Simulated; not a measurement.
# B6K2H6Sn, a composed functional: a self-consistent calculation at fixed positions

Program: an electronic-structure code (development build), plane waves with its own PAW datasets. The cell is a crystal's, with a point defect. It was generated, and needn't be a real material.

## Input

Lengths are in Å, energies in eV and positions fractional. Keys for the starting density, mixing and convergence are left out.

```yaml
crystal:
  lattice:
    - [0.120769, 4.649795, 4.584057]
    - [4.77239, -0.002468, 4.707294]
    - [4.812534, 4.813176, -0.042612]
  atoms:
    - { symbol: B, position: [0.858121, 0.136088, 0.143674] }
    - { symbol: B, position: [0.134075, 0.869049, 0.129209] }
    - { symbol: B, position: [0.140697, 0.866044, 0.859113] }
    - { symbol: B, position: [0.868818, 0.129009, 0.866155] }
    - { symbol: B, position: [0.139262, 0.135534, 0.860733] }
    - { symbol: B, position: [0.861169, 0.872708, 0.136406] }
    - { symbol: K, position: [0.259589, 0.25591, 0.240493] }
    - { symbol: K, position: [0.745619, 0.754901, 0.749209] }
    - { symbol: H, position: [0.747072, 0.254546, 0.262168] }
    - { symbol: H, position: [0.259911, 0.734656, 0.259949] }
    - { symbol: H, position: [0.257044, 0.747551, 0.747677] }
    - { symbol: H, position: [0.738559, 0.257335, 0.747759] }
    - { symbol: H, position: [0.260534, 0.251904, 0.74188] }
    - { symbol: H, position: [0.759136, 0.740841, 0.2552] }
    - { symbol: Sn, position: [0.471728, 0.562835, 0.491428] }
kpoints:
  mp_grid: { grid: [4, 4, 3], shift: [0.5, 0.5, 0.0] }
magnetization:
  spin_polarized: false
scf:
  occupations: { method: fermi_dirac, width: 0.0657 }
  lower_state_search: "off"
hamiltonian:
  pseudopotentials: { kind: paw }
  xc:
    exchange: { pbe: { weight: 1.0, kappa: 1.02, mu: 0.2321 } }
    correlation: { pbe: { weight: 1.0, beta: 0.0627 } }
total_charge: 2
basis:
  ecutwfc: 420
```

## Result

- Free energy: -10173.4545 eV per cell, -678.2303 eV per atom (its zero depends on the PAW datasets)
- Energy extrapolated to zero smearing: -10173.4545 eV per cell
- Valence electrons: 54
- k-points at the start of the run: 24
- Spin: not polarised

Electrons near each atom are the smooth valence density's integral over a sphere (radii in Å: B 1.15, K 1.40, H 0.66, Sn 1.40). The spheres may overlap, only waves up to 11 Å⁻¹ are summed, and the values aren't ionic charges.

| Atom | Electrons |
|---|---|
| B 1 | 3.31 |
| B 2 | 3.31 |
| B 3 | 3.41 |
| B 4 | 3.34 |
| B 5 | 3.38 |
| B 6 | 3.46 |
| K 7 | 7.77 |
| K 8 | 7.77 |
| H 9 | 0.83 |
| H 10 | 0.78 |
| H 11 | 0.88 |
| H 12 | 0.79 |
| H 13 | 0.85 |
| H 14 | 0.87 |
| Sn 15 | 11.79 |

Long-wave Fourier components of the smooth valence density, as its integral over the cell times exp(-iG·r), in electrons:

| h k l | d, Å | Re | Im |
|---|---|---|---|
| 0 0 1 | 5.532 | -1.59 | -0.52 |
| 0 1 0 | 5.472 | -0.86 | 4.15 |
| 1 1 1 | 5.465 | -1.28 | 1.75 |
| 1 0 0 | 5.282 | -2.50 | -1.93 |
| 0 1 1 | 4.729 | 6.28 | -3.34 |
| 1 0 1 | 4.728 | 6.92 | 2.06 |
| 1 1 0 | 4.664 | 6.73 | -1.49 |
| 1 1 2 | 3.403 | 20.9 | -0.71 |
| 0 1 -1 | 3.381 | 20.2 | -4.58 |
| 1 2 1 | 3.351 | 19.5 | -4.97 |
| 1 0 -1 | 3.291 | 19.9 | 0.58 |
| 1 -1 0 | 3.288 | 19.1 | 4.87 |
| 2 1 1 | 3.263 | 20.3 | -0.23 |
| 1 0 2 | 2.899 | -6.47 | -2.26 |

This state isn't known to be the ground state.
